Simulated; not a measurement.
# Ba, a composed functional: a self-consistent calculation at fixed positions

Program: an electronic-structure code (development build), plane waves with its own PAW datasets. The system is an isolated atom, molecule or cluster in a periodic box.

## Input

Lengths are in Å, energies in eV and positions fractional. Keys for the starting density, mixing and convergence are left out.

```yaml
crystal:
  lattice:
    - [10.326357, 0.0, 0.0]
    - [0.0, 8.808696, 0.0]
    - [0.0, 0.0, 8.456704]
  atoms:
    - { symbol: Ba, position: [0.990752, 0.410579, 0.625468] }
kpoints:
  mp_grid: { grid: [1, 1, 1], shift: [0.0, 0.0, 0.0] }
magnetization:
  spin_polarized: false
scf:
  occupations: { method: fermi_dirac }
  lower_state_search: "off"
hamiltonian:
  pseudopotentials: { kind: paw }
  xc: { exchange: { rpbe: 0.27, b88: 0.73 }, correlation: pbesol }
basis:
  ecutwfc: 420
```

## Result

- Free energy: -5978.7664 eV per cell, -5978.7664 eV per atom (its zero depends on the PAW datasets)
- Energy extrapolated to zero smearing: -5978.7601 eV per cell
- Valence electrons: 10
- k-points at the start of the run: 1
- Spin: not polarised

Electrons near each atom are the smooth valence density's integral over a sphere (radii in Å: Ba 1.40). The spheres may overlap, only waves up to 11 Å⁻¹ are summed, and the values aren't ionic charges.

| Atom | Electrons |
|---|---|
| Ba 1 | 7.19 |

Long-wave Fourier components of the smooth valence density, as its integral over the cell times exp(-iG·r), in electrons:

| h k l | d, Å | Re | Im |
|---|---|---|---|
| 1 0 0 | 10.326 | 8.74 | 0.51 |
| 0 1 0 | 8.809 | -7.01 | -4.41 |
| 0 0 1 | 8.457 | -5.74 | 5.77 |
| 1 1 0 | 6.702 | -6.04 | -4.31 |
| 1 -1 0 | 6.702 | -6.50 | 3.58 |
| 1 0 1 | 6.543 | -5.44 | 4.88 |
| 1 0 -1 | 6.543 | -4.84 | -5.47 |
| 0 1 1 | 6.100 | 6.82 | -1.57 |
| 0 1 -1 | 6.100 | 1.53 | 6.83 |
| 1 1 1 | 5.252 | 6.28 | -1.07 |
| 1 1 -1 | 5.252 | 1.03 | 6.29 |
| 1 -1 1 | 5.252 | 1.75 | -6.13 |
| 1 -1 -1 | 5.252 | 6.11 | 1.79 |
| 2 0 0 | 5.163 | 6.34 | 0.74 |

This state isn't known to be the ground state.
